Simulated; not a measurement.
# Si4Hf3Ca, r2SCAN: a self-consistent calculation at fixed positions

Program: an electronic-structure code (development build), plane waves with its own PAW datasets. The cell is a crystal's, with a point defect. It was generated, and needn't be a real material.

## Input

Lengths are in Å, energies in eV and positions fractional. Keys for the starting density, mixing and convergence are left out.

```yaml
crystal:
  lattice:
    - [6.715041, 0.041211, 0.05504]
    - [0.022565, 3.741041, -0.00966]
    - [0.041729, -0.013376, 5.144171]
  atoms:
    - { symbol: Si, position: [0.049888, 0.236547, 0.617273] }
    - { symbol: Si, position: [0.452916, 0.74772, 0.123225] }
    - { symbol: Si, position: [0.532034, 0.219366, 0.871631] }
    - { symbol: Si, position: [0.980389, 0.727902, 0.379213] }
    - { symbol: Hf, position: [0.177325, 0.242944, 0.130823] }
    - { symbol: Ca, position: [0.300047, 0.765454, 0.629073] }
    - { symbol: Hf, position: [0.681931, 0.236308, 0.35584] }
    - { symbol: Hf, position: [0.793223, 0.743505, 0.896015] }
kpoints:
  mp_grid: { grid: [3, 5, 4], shift: [0.5, 0.0, 0.0] }
magnetization:
  spin_polarized: false
scf:
  occupations: { method: gaussian, width: 0.04 }
  lower_state_search: "off"
hamiltonian:
  pseudopotentials: { kind: paw }
  xc: r2scan
basis:
  ecutwfc: 500
```

## Result

- Free energy: -51579.7375 eV per cell, -6447.4672 eV per atom (its zero depends on the PAW datasets)
- Energy extrapolated to zero smearing: -51579.7368 eV per cell
- Valence electrons: 104
- k-points at the start of the run: 31
- Spin: not polarised

Electrons near each atom are the smooth valence density's integral over a sphere (radii in Å: Si 1.40, Hf 1.40, Ca 1.40). The spheres may overlap, only waves up to 11 Å⁻¹ are summed, and the values aren't ionic charges.

| Atom | Electrons |
|---|---|
| Si 1 | 3.99 |
| Si 2 | 4.07 |
| Si 3 | 4.04 |
| Si 4 | 4.06 |
| Hf 5 | 24.28 |
| Ca 6 | 9.11 |
| Hf 7 | 24.12 |
| Hf 8 | 24.21 |

Long-wave Fourier components of the smooth valence density, as its integral over the cell times exp(-iG·r), in electrons:

| h k l | d, Å | Re | Im |
|---|---|---|---|
| 1 0 0 | 6.714 | 4.28 | 13.9 |
| 0 0 1 | 5.144 | 13.5 | -14.5 |
| 1 0 1 | 4.116 | 5.56 | -1.91 |
| 1 0 -1 | 4.051 | 17.6 | -5.12 |
| 0 1 0 | 3.741 | 2.69 | -13.0 |
| 2 0 0 | 3.357 | -39.6 | -15.9 |
| 1 1 0 | 3.285 | -12.8 | 1.98 |
| 1 -1 0 | 3.251 | 10.6 | -3.12 |
| 0 1 -1 | 3.033 | 37.1 | 10.3 |
| 0 1 1 | 3.018 | -39.2 | 7.43 |
| 2 0 1 | 2.833 | -34.6 | 8.04 |
| 2 0 -1 | 2.790 | 17.2 | -0.41 |
| 1 1 1 | 2.773 | -34.5 | -13.0 |
| 1 1 -1 | 2.764 | -33.9 | 1.20 |

This state isn't known to be the ground state.
